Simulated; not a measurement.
# Rh2Hf4, a composed functional: a self-consistent calculation at fixed positions

Program: an electronic-structure code (development build), plane waves with its own PAW datasets. The cell is a known structure type with other elements put in, at an estimated volume. It was generated, and needn't be a real material.

## Input

Lengths are in Å, energies in eV and positions fractional. Keys for the starting density, mixing and convergence are left out.

```yaml
crystal:
  lattice:
    - [-3.28949337, 3.28949337, 2.69733302]
    - [3.28949337, -3.28949337, 2.69733302]
    - [3.28949337, 3.28949337, -2.69733302]
  atoms:
    - { symbol: Rh, position: [0.25, 0.25, 0.0] }
    - { symbol: Rh, position: [0.75, 0.75, 0.0] }
    - { symbol: Hf, position: [0.663, 0.163, 0.826] }
    - { symbol: Hf, position: [0.163, 0.337, 0.5] }
    - { symbol: Hf, position: [0.337, 0.837, 0.174] }
    - { symbol: Hf, position: [0.837, 0.663, 0.5] }
kpoints:
  mp_grid: { grid: [4, 4, 4], shift: [0.0, 0.0, 0.0] }
magnetization:
  spin_polarized: false
scf:
  occupations: { method: fermi_dirac }
  lower_state_search: "off"
hamiltonian:
  pseudopotentials: { kind: paw }
  xc: { exchange: slater, correlation: pbe }
basis:
  ecutwfc: 420
```

## Result

- Free energy: -74032.4618 eV per cell, -12338.7436 eV per atom (its zero depends on the PAW datasets)
- Energy extrapolated to zero smearing: -74032.3215 eV per cell
- Valence electrons: 138
- k-points at the start of the run: 13
- Spin: not polarised

Electrons near each atom are the smooth valence density's integral over a sphere (radii in Å: Rh 1.40, Hf 1.40). The spheres may overlap, only waves up to 11 Å⁻¹ are summed, and the values aren't ionic charges.

| Atom | Electrons |
|---|---|
| Rh 1 | 16.51 |
| Rh 2 | 16.51 |
| Hf 3 | 23.98 |
| Hf 4 | 23.98 |
| Hf 5 | 23.98 |
| Hf 6 | 23.98 |

Long-wave Fourier components of the smooth valence density, as the integral over the cell of the density times exp(-iG·r), in electrons:

| h k l | d, Å | Re | Im |
|---|---|---|---|
| 1 -1 0 | 4.652 | 4.46 | 0.00 |
| 0 0 1 | 4.652 | 4.46 | 0.00 |
| 1 -1 -1 | 3.289 | -10.8 | 0.00 |
| 1 -1 1 | 3.289 | -10.8 | 0.00 |
| 1 1 -1 | 2.697 | 44.9 | 0.00 |
| 1 -2 0 | 2.583 | -47.1 | 0.00 |
| 0 1 1 | 2.583 | 47.1 | 0.00 |
| 0 1 -2 | 2.583 | -47.1 | 0.00 |
| 1 0 1 | 2.583 | -47.1 | 0.00 |
| 1 0 -2 | 2.583 | 47.1 | 0.00 |
| 1 -2 1 | 2.583 | 47.1 | 0.00 |
| 2 -1 0 | 2.583 | 47.1 | 0.00 |
| 2 -1 -1 | 2.583 | -47.1 | 0.00 |
| 0 2 -1 | 2.333 | -31.6 | 0.00 |

This state isn't known to be the ground state.
